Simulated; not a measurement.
# Si2SrPd2, a composed functional: a self-consistent calculation at fixed positions

Program: an electronic-structure code (development build), plane waves with its own PAW datasets. The cell matches entry 1538944 of the Crystallography Open Database, at 1.036 times its volume per atom.

## Input

Lengths are in Å, energies in eV and positions fractional. Keys for the starting density, mixing and convergence are left out.

```yaml
crystal:
  lattice:
    - [0.0, 4.361802, 0.0]
    - [4.361802, 0.0, 0.0]
    - [2.180901, 2.180901, -4.99735]
  atoms:
    - { symbol: Si, position: [0.375, 0.375, 0.25] }
    - { symbol: Si, position: [0.625, 0.625, 0.75] }
    - { symbol: Sr, position: [0.0, 0.0, 0.0] }
    - { symbol: Pd, position: [0.75, 0.25, 0.5] }
    - { symbol: Pd, position: [0.25, 0.75, 0.5] }
kpoints:
  mp_grid: { grid: [5, 5, 4], shift: [0.0, 0.0, 0.5] }
magnetization:
  spin_polarized: false
scf:
  occupations: { method: fermi_dirac, width: 0.0117 }
  lower_state_search: "off"
hamiltonian:
  pseudopotentials: { kind: paw }
  xc:
    exchange: { pbe: { weight: 1.0, kappa: 0.966, mu: 0.2734 } }
    correlation: { pbe: { weight: 1.0, beta: 0.0546 } }
basis:
  ecutwfc: 420
```

## Result

- Free energy: -18922.3195 eV per cell, -3784.4639 eV per atom (its zero depends on the PAW datasets)
- Energy extrapolated to zero smearing: -18922.3185 eV per cell
- Valence electrons: 54
- k-points at the start of the run: 30
- Spin: not polarised

Electrons near each atom are the smooth valence density's integral over a sphere (radii in Å: Si 1.40, Sr 1.40, Pd 1.40). The spheres may overlap, only waves up to 11 Å⁻¹ are summed, and the values aren't ionic charges.

| Atom | Electrons |
|---|---|
| Si 1 | 3.46 |
| Si 2 | 3.46 |
| Sr 3 | 8.08 |
| Pd 4 | 17.42 |
| Pd 5 | 17.42 |

Long-wave Fourier components of the smooth valence density, as its integral over the cell times exp(-iG·r), in electrons:

| h k l | d, Å | Re | Im |
|---|---|---|---|
| 0 0 1 | 4.997 | -23.3 | 0.00 |
| 0 1 0 | 3.998 | 3.37 | 0.00 |
| 0 1 1 | 3.998 | 3.37 | 0.00 |
| 1 0 0 | 3.998 | 3.37 | 0.00 |
| 1 0 1 | 3.998 | 3.37 | 0.00 |
| 1 1 1 | 3.084 | -16.8 | 0.00 |
| 1 -1 0 | 3.084 | -16.8 | 0.00 |
| 0 1 2 | 2.648 | 4.86 | 0.00 |
| 0 1 -1 | 2.648 | 4.87 | 0.00 |
| 1 0 2 | 2.648 | 4.86 | 0.00 |
| 1 0 -1 | 2.648 | 4.87 | 0.00 |
| 1 1 0 | 2.625 | 24.6 | 0.00 |
| 1 1 2 | 2.625 | 24.6 | 0.00 |
| 1 -1 1 | 2.625 | 24.6 | 0.00 |

This state isn't known to be the ground state.
